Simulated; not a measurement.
# Cr2O4H2, r2SCAN: a self-consistent calculation at fixed positions

Program: an electronic-structure code (development build), plane waves with its own PAW datasets. The cell matches entry 9012129 of the Crystallography Open Database, at 0.993 times its volume per atom.

## Input

Lengths are in Å, energies in eV and positions fractional. Keys for the starting density, mixing and convergence are left out.

```yaml
crystal:
  lattice:
    - [4.851012, 0.0, 0.0]
    - [0.0, 4.288287, 0.0]
    - [0.0, 0.0, 2.988231]
  atoms:
    - { symbol: Cr, position: [0.0, 0.2617, 0.0] }
    - { symbol: Cr, position: [0.5, 0.7383, 0.5] }
    - { symbol: O, position: [0.3788, 0.4814, 0.0] }
    - { symbol: O, position: [0.8788, 0.5186, 0.5] }
    - { symbol: O, position: [0.6708, 0.0142, 0.0] }
    - { symbol: O, position: [0.1708, 0.9858, 0.5] }
    - { symbol: H, position: [0.5275, 0.211, 0.0] }
    - { symbol: H, position: [0.0275, 0.789, 0.5] }
kpoints:
  mp_grid: { grid: [4, 4, 6], shift: [0.5, 0.5, 0.5] }
magnetization:
  spin_polarized: false
scf:
  occupations: { method: methfessel_paxton, width: 0.0631 }
  lower_state_search: "off"
hamiltonian:
  pseudopotentials: { kind: paw }
  xc: r2scan
basis:
  ecutwfc: 500
```

## Result

- Free energy: -9071.6965 eV per cell, -1133.9621 eV per atom (its zero depends on the PAW datasets)
- Energy extrapolated to zero smearing: -9071.6960 eV per cell
- Valence electrons: 54
- k-points at the start of the run: 12
- Spin: not polarised

Electrons near each atom are the smooth valence density's integral over a sphere (radii in Å: Cr 1.40, O 0.95, H 0.66). The spheres may overlap, only waves up to 11 Å⁻¹ are summed, and the values aren't ionic charges.

| Atom | Electrons |
|---|---|
| Cr 1 | 14.03 |
| Cr 2 | 14.03 |
| O 3 | 5.78 |
| O 4 | 5.78 |
| O 5 | 5.87 |
| O 6 | 5.87 |
| H 7 | 0.88 |
| H 8 | 0.88 |

Long-wave Fourier components of the smooth valence density, as the integral over the cell of the density times exp(-iG·r), in electrons:

| h k l | d, Å | Re | Im |
|---|---|---|---|
| 0 1 0 | 4.288 | -1.31 | 0.00 |
| 1 1 0 | 3.213 | 0.19 | -17.0 |
| 1 -1 0 | 3.213 | -0.19 | 17.0 |
| 1 0 1 | 2.544 | 6.17 | 1.64 |
| 1 0 -1 | 2.544 | 6.17 | 1.64 |
| 0 1 1 | 2.452 | 0.00 | -18.4 |
| 0 1 -1 | 2.452 | 0.00 | -18.4 |
| 2 0 0 | 2.425 | 12.9 | 0.93 |
| 1 1 1 | 2.188 | 0.41 | 10.6 |
| 1 1 -1 | 2.188 | 0.41 | 10.6 |
| 1 -1 1 | 2.188 | 0.41 | 10.6 |
| 1 -1 -1 | 2.188 | 0.41 | 10.6 |
| 0 2 0 | 2.144 | -1.63 | 0.00 |
| 2 1 0 | 2.111 | -4.75 | -12.0 |

This state isn't known to be the ground state. Spin polarisation was switched off, and a magnetic state may lie much lower.
